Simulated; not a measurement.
# Si4Rh4, PBE: a self-consistent calculation at fixed positions

Program: an electronic-structure code (development build), plane waves with its own PAW datasets. The cell is a known structure type with other elements put in, at an estimated volume. It was generated, and needn't be a real material.

## Input

Lengths are in Å, energies in eV and positions fractional. Keys for the starting density, mixing and convergence are left out.

```yaml
crystal:
  lattice:
    - [5.530439, 0.0, 0.0]
    - [0.0, 3.195077, 0.0]
    - [0.0, 0.0, 6.241893]
  atoms:
    - { symbol: Si, position: [0.19, 0.25, 0.57] }
    - { symbol: Si, position: [0.31, 0.75, 0.07] }
    - { symbol: Si, position: [0.69, 0.25, 0.93] }
    - { symbol: Si, position: [0.81, 0.75, 0.43] }
    - { symbol: Rh, position: [0.005, 0.25, 0.2] }
    - { symbol: Rh, position: [0.495, 0.75, 0.7] }
    - { symbol: Rh, position: [0.505, 0.25, 0.3] }
    - { symbol: Rh, position: [0.995, 0.75, 0.8] }
kpoints:
  mp_grid: { grid: [3, 6, 3], shift: [0.5, 0.5, 0.5] }
magnetization:
  spin_polarized: false
scf:
  occupations: { method: methfessel_paxton, width: 0.0138 }
  lower_state_search: "off"
hamiltonian:
  pseudopotentials: { kind: paw }
  xc: pbe
basis:
  ecutwfc: 420
```

## Result

- Free energy: -28161.1424 eV per cell, -3520.1428 eV per atom (its zero depends on the PAW datasets)
- Energy extrapolated to zero smearing: -28161.1425 eV per cell
- Valence electrons: 84
- k-points at the start of the run: 12
- Spin: not polarised

Electrons near each atom are the smooth valence density's integral over a sphere (radii in Å: Si 1.40, Rh 1.40). The spheres may overlap, only waves up to 11 Å⁻¹ are summed, and the values aren't ionic charges.

| Atom | Electrons |
|---|---|
| Si 1 | 3.85 |
| Si 2 | 3.85 |
| Si 3 | 3.85 |
| Si 4 | 3.85 |
| Rh 5 | 16.67 |
| Rh 6 | 16.67 |
| Rh 7 | 16.67 |
| Rh 8 | 16.67 |

Long-wave Fourier components of the smooth valence density, as its integral over the cell times exp(-iG·r), in electrons:

| h k l | d, Å | Re | Im |
|---|---|---|---|
| 1 0 1 | 4.139 | 13.6 | 0.00 |
| 1 0 -1 | 4.139 | 13.6 | 0.00 |
| 0 0 2 | 3.121 | -32.9 | 0.00 |
| 0 1 1 | 2.844 | -37.3 | 0.00 |
| 0 1 -1 | 2.844 | 37.3 | 0.00 |
| 2 0 0 | 2.765 | 37.4 | 0.00 |
| 1 0 2 | 2.718 | -2.79 | 0.00 |
| 1 0 -2 | 2.718 | 2.79 | 0.00 |
| 1 1 1 | 2.529 | 1.49 | 0.00 |
| 1 1 -1 | 2.529 | 1.49 | 0.00 |
| 1 -1 1 | 2.529 | -1.49 | 0.00 |
| 1 -1 -1 | 2.529 | -1.49 | 0.00 |
| 2 0 1 | 2.528 | -1.51 | 0.00 |
| 2 0 -1 | 2.528 | 1.51 | 0.00 |

This state isn't known to be the ground state.
